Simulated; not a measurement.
# Bi2K2F12, a composed functional: a self-consistent calculation at fixed positions

Program: an electronic-structure code (development build), plane waves with its own PAW datasets. The cell is strained, with displaced atoms. It was generated, and needn't be a real material.

## Input

Lengths are in Å, energies in eV and positions fractional. Keys for the starting density, mixing and convergence are left out.

```yaml
crystal:
  lattice:
    - [5.193662, 0.00153, -0.057802]
    - [0.00153, 5.48295, -0.035085]
    - [-0.110911, -0.067322, 10.305517]
  atoms:
    - { symbol: Bi, position: [0.987588, 0.008305, 0.245568] }
    - { symbol: Bi, position: [0.992209, 0.987472, 0.748327] }
    - { symbol: K, position: [0.480948, 0.5054, 0.997157] }
    - { symbol: K, position: [0.477883, 0.499642, 0.502571] }
    - { symbol: F, position: [0.279328, 0.708868, 0.243069] }
    - { symbol: F, position: [0.720151, 0.707335, 0.747809] }
    - { symbol: F, position: [0.703585, 0.296125, 0.246258] }
    - { symbol: F, position: [0.281107, 0.295166, 0.75646] }
    - { symbol: F, position: [0.279425, 0.140834, 0.108748] }
    - { symbol: F, position: [0.136436, 0.687315, 0.891602] }
    - { symbol: F, position: [0.709623, 0.855716, 0.112346] }
    - { symbol: F, position: [0.868452, 0.276737, 0.906901] }
    - { symbol: F, position: [0.723162, 0.13359, 0.615432] }
    - { symbol: F, position: [0.855942, 0.705338, 0.390167] }
    - { symbol: F, position: [0.277808, 0.865353, 0.601061] }
    - { symbol: F, position: [0.128996, 0.283392, 0.391474] }
kpoints:
  mp_grid: { grid: [4, 4, 2], shift: [0.0, 0.0, 0.0] }
magnetization:
  spin_polarized: false
scf:
  occupations: { method: fermi_dirac }
  lower_state_search: "off"
hamiltonian:
  pseudopotentials: { kind: paw }
  xc: { exchange: { rpbe: 0.19, rpw86: 0.81 }, correlation: lyp }
basis:
  ecutwfc: 420
```

## Result

- Free energy: -37797.5444 eV per cell, -2362.3465 eV per atom (its zero depends on the PAW datasets)
- Energy extrapolated to zero smearing: -37797.5074 eV per cell
- Valence electrons: 132
- k-points at the start of the run: 20
- Spin: not polarised

Electrons near each atom are the smooth valence density's integral over a sphere (radii in Å: Bi 1.40, K 1.40, F 0.96). The spheres may overlap, only waves up to 11 Å⁻¹ are summed, and the values aren't ionic charges.

| Atom | Electrons |
|---|---|
| Bi 1 | 12.45 |
| Bi 2 | 12.48 |
| K 3 | 7.88 |
| K 4 | 7.85 |
| F 5 | 6.56 |
| F 6 | 6.61 |
| F 7 | 6.58 |
| F 8 | 6.55 |
| F 9 | 6.58 |
| F 10 | 6.57 |
| F 11 | 6.61 |
| F 12 | 6.55 |
| F 13 | 6.62 |
| F 14 | 6.55 |
| F 15 | 6.58 |
| F 16 | 6.58 |

Long-wave Fourier components of the smooth valence density, as its integral over the cell times exp(-iG·r), in electrons:

| h k l | d, Å | Re | Im |
|---|---|---|---|
| 0 0 1 | 10.303 | 1.22 | -0.47 |
| 0 1 0 | 5.483 | 11.5 | 0.21 |
| 1 0 0 | 5.193 | 15.0 | -0.41 |
| 0 0 2 | 5.152 | -22.7 | -1.70 |
| 0 1 -1 | 4.866 | 0.32 | -0.67 |
| 0 1 1 | 4.814 | -2.03 | -1.06 |
| 1 0 -1 | 4.678 | -0.51 | -0.77 |
| 1 0 1 | 4.597 | 0.49 | 0.27 |
| 0 1 -2 | 3.779 | -23.4 | 21.2 |
| 1 1 0 | 3.771 | 24.0 | 2.59 |
| 1 -1 0 | 3.769 | 25.4 | 3.66 |
| 0 1 2 | 3.730 | -21.3 | -22.7 |
| 1 0 -2 | 3.698 | -22.5 | -22.4 |
| 1 0 2 | 3.618 | -20.9 | 16.0 |

This state isn't known to be the ground state.
